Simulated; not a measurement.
# Si4Pr2, a composed functional: a self-consistent calculation at fixed positions

Program: an electronic-structure code (development build), plane waves with its own PAW datasets. The cell is a known structure type with other elements put in, at an estimated volume. It was generated, and needn't be a real material.

## Input

Lengths are in Å, energies in eV and positions fractional. Keys for the starting density, mixing and convergence are left out.

```yaml
crystal:
  lattice:
    - [0.0, 4.142361, 0.0]
    - [4.142361, 0.0, 0.0]
    - [2.07118, 2.07118, -6.834026]
  atoms:
    - { symbol: Si, position: [0.4167, 0.4167, 0.1666] }
    - { symbol: Si, position: [0.1667, 0.6667, 0.6666] }
    - { symbol: Si, position: [0.3333, 0.8333, 0.3334] }
    - { symbol: Si, position: [0.5833, 0.5833, 0.8334] }
    - { symbol: Pr, position: [0.0, 0.0, 0.0] }
    - { symbol: Pr, position: [0.75, 0.25, 0.5] }
kpoints:
  mp_grid: { grid: [5, 5, 3], shift: [0.0, 0.0, 0.0] }
magnetization:
  spin_polarized: false
scf:
  occupations: { method: fermi_dirac }
  lower_state_search: standard
hamiltonian:
  pseudopotentials: { kind: paw }
  xc: { exchange: r2scan, correlation: pbesol }
basis:
  ecutwfc: 500
```

## Result

- Free energy: -16484.9939 eV per cell, -2747.4990 eV per atom (its zero depends on the PAW datasets)
- Energy extrapolated to zero smearing: -16484.7059 eV per cell
- Valence electrons: 42
- k-points at the start of the run: 38 (the crystal's symmetry wasn't imposed)
- Spin: not polarised

Electrons near each atom are the smooth valence density's integral over a sphere (radii in Å: Si 1.40, Pr 1.40). The spheres may overlap, only waves up to 11 Å⁻¹ are summed, and the values aren't ionic charges.

| Atom | Electrons |
|---|---|
| Si 1 | 3.71 |
| Si 2 | 3.71 |
| Si 3 | 3.71 |
| Si 4 | 3.71 |
| Pr 5 | 10.48 |
| Pr 6 | 10.48 |

Long-wave Fourier components of the smooth valence density, as its integral over the cell times exp(-iG·r), in electrons:

| h k l | d, Å | Re | Im |
|---|---|---|---|
| 0 1 0 | 3.964 | 4.34 | -4.34 |
| 1 0 0 | 3.964 | 4.34 | 4.34 |
| 0 1 1 | 3.964 | 4.34 | 4.35 |
| 1 0 1 | 3.964 | 4.35 | -4.34 |
| 0 0 2 | 3.417 | 10.1 | 0.00 |
| 0 1 -1 | 3.065 | 5.67 | 5.66 |
| 1 0 -1 | 3.065 | 5.66 | -5.67 |
| 0 1 2 | 3.065 | 5.67 | -5.66 |
| 1 0 2 | 3.065 | 5.66 | 5.67 |
| 1 1 0 | 2.692 | 10.8 | -0.01 |
| 1 -1 1 | 2.692 | 10.8 | 0.01 |
| 1 -1 -1 | 2.692 | 10.8 | -0.01 |
| 1 1 2 | 2.692 | 10.8 | 0.01 |
| 0 1 -2 | 2.282 | 3.89 | -3.90 |

This state isn't known to be the ground state.
